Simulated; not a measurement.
# NbAgHf, PBE: a self-consistent calculation at fixed positions

Program: an electronic-structure code (development build), plane waves with its own PAW datasets. The cell is a known structure type with other elements put in, at an estimated volume. It was generated, and needn't be a real material.

## Input

Lengths are in Å, energies in eV and positions fractional. Keys for the starting density, mixing and convergence are left out.

```yaml
crystal:
  lattice:
    - [1.945524, 3.369746, 0.0]
    - [-1.945524, 3.369746, 0.0]
    - [0.0, 0.0, 6.309255]
  atoms:
    - { symbol: Nb, position: [0.3333, 0.3334, 0.226] }
    - { symbol: Ag, position: [0.3333, 0.3334, 0.631] }
    - { symbol: Hf, position: [0.0, 0.0, 0.0] }
kpoints:
  mp_grid: { grid: [5, 5, 3], shift: [0.0, 0.0, 0.5] }
magnetization:
  spin_polarized: false
scf:
  occupations: { method: fermi_dirac }
  lower_state_search: "off"
hamiltonian:
  pseudopotentials: { kind: paw }
  xc: pbe
basis:
  ecutwfc: 420
```

## Result

- Free energy: -27859.7284 eV per cell, -9286.5761 eV per atom (its zero depends on the PAW datasets)
- Energy extrapolated to zero smearing: -27859.6224 eV per cell
- Valence electrons: 58
- k-points at the start of the run: 24
- Spin: not polarised

Electrons near each atom are the smooth valence density's integral over a sphere (radii in Å: Nb 1.40, Ag 1.40, Hf 1.40). The spheres may overlap, only waves up to 11 Å⁻¹ are summed, and the values aren't ionic charges.

| Atom | Electrons |
|---|---|
| Nb 1 | 11.45 |
| Ag 2 | 17.97 |
| Hf 3 | 24.06 |

Long-wave Fourier components of the smooth valence density, as its integral over the cell times exp(-iG·r), in electrons:

| h k l | d, Å | Re | Im |
|---|---|---|---|
| 0 0 1 | 6.309 | 13.3 | 1.63 |
| 0 1 0 | 3.370 | 7.98 | -18.4 |
| 1 0 0 | 3.370 | 7.99 | -18.4 |
| 1 1 0 | 3.370 | 7.99 | 18.4 |
| 0 0 2 | 3.155 | 10.2 | -15.4 |
| 0 1 1 | 2.972 | 23.2 | 5.08 |
| 0 1 -1 | 2.972 | 18.7 | 7.81 |
| 1 0 1 | 2.972 | 23.2 | 5.09 |
| 1 0 -1 | 2.972 | 18.7 | 7.81 |
| 1 1 1 | 2.972 | 18.7 | -7.81 |
| 1 1 -1 | 2.972 | 23.2 | -5.09 |
| 0 1 2 | 2.303 | 6.94 | 10.2 |
| 0 1 -2 | 2.303 | 26.5 | -1.08 |
| 1 0 2 | 2.303 | 6.93 | 10.2 |

This state isn't known to be the ground state.
